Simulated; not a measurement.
# S2Cu2Ca2O2Se, PBE: a self-consistent calculation at fixed positions

Program: an electronic-structure code (development build), plane waves with its own PAW datasets. The cell is a crystal's, with a point defect. It was generated, and needn't be a real material.

## Input

Lengths are in Å, energies in eV and positions fractional. Keys for the starting density, mixing and convergence are left out.

```yaml
crystal:
  lattice:
    - [4.116172, -1.8e-05, 1.0e-05]
    - [-1.8e-05, 4.116092, -9.0e-06]
    - [2.2e-05, -1.9e-05, 8.758923]
  atoms:
    - { symbol: S, position: [0.254731, 0.24888, 0.668403] }
    - { symbol: S, position: [0.74951, 0.74321, 0.326442] }
    - { symbol: Cu, position: [0.259554, 0.738755, 0.499858] }
    - { symbol: Cu, position: [0.748449, 0.256519, 0.49682] }
    - { symbol: Ca, position: [0.244381, 0.250402, 0.148157] }
    - { symbol: Ca, position: [0.754848, 0.753476, 0.846567] }
    - { symbol: O, position: [0.237029, 0.755471, 0.000441] }
    - { symbol: O, position: [0.744189, 0.254819, 0.002914] }
    - { symbol: Se, position: [0.938768, 0.757, 0.136626] }
kpoints:
  mp_grid: { grid: [5, 5, 2], shift: [0.5, 0.5, 0.0] }
magnetization:
  spin_polarized: false
scf:
  occupations: { method: fermi_dirac }
  lower_state_search: "off"
hamiltonian:
  pseudopotentials: { kind: paw }
  xc: pbe
basis:
  ecutwfc: 420
```

## Result

- Free energy: -25290.2919 eV per cell, -2810.0324 eV per atom (its zero depends on the PAW datasets)
- Energy extrapolated to zero smearing: -25290.2031 eV per cell
- Valence electrons: 98
- k-points at the start of the run: 26
- Spin: not polarised

Electrons near each atom are the smooth valence density's integral over a sphere (radii in Å: S 1.32, Cu 1.40, Ca 1.40, O 0.95, Se 1.40). The spheres may overlap, only waves up to 11 Å⁻¹ are summed, and the values aren't ionic charges.

| Atom | Electrons |
|---|---|
| S 1 | 5.27 |
| S 2 | 6.04 |
| Cu 3 | 18.31 |
| Cu 4 | 18.31 |
| Ca 5 | 8.89 |
| Ca 6 | 8.50 |
| O 7 | 5.80 |
| O 8 | 5.56 |
| Se 9 | 16.70 |

Long-wave Fourier components of the smooth valence density, as its integral over the cell times exp(-iG·r), in electrons:

| h k l | d, Å | Re | Im |
|---|---|---|---|
| 0 0 1 | 8.759 | -9.51 | -11.8 |
| 0 0 2 | 4.380 | 32.9 | -12.8 |
| 1 0 0 | 4.116 | 11.2 | 4.76 |
| 0 1 0 | 4.116 | -1.24 | 12.5 |
| 1 0 1 | 3.725 | 8.39 | -5.72 |
| 1 0 -1 | 3.725 | 9.64 | 11.7 |
| 0 1 -1 | 3.725 | -2.14 | 7.91 |
| 0 1 1 | 3.725 | 6.68 | 7.69 |
| 1 0 2 | 2.999 | -13.9 | -10.9 |
| 1 0 -2 | 2.999 | 8.91 | 8.99 |
| 0 1 -2 | 2.999 | 2.26 | -1.68 |
| 0 1 2 | 2.999 | -5.62 | -2.65 |
| 0 0 3 | 2.920 | -34.5 | -7.15 |
| 1 -1 0 | 2.911 | -17.0 | -9.36 |

This state isn't known to be the ground state.
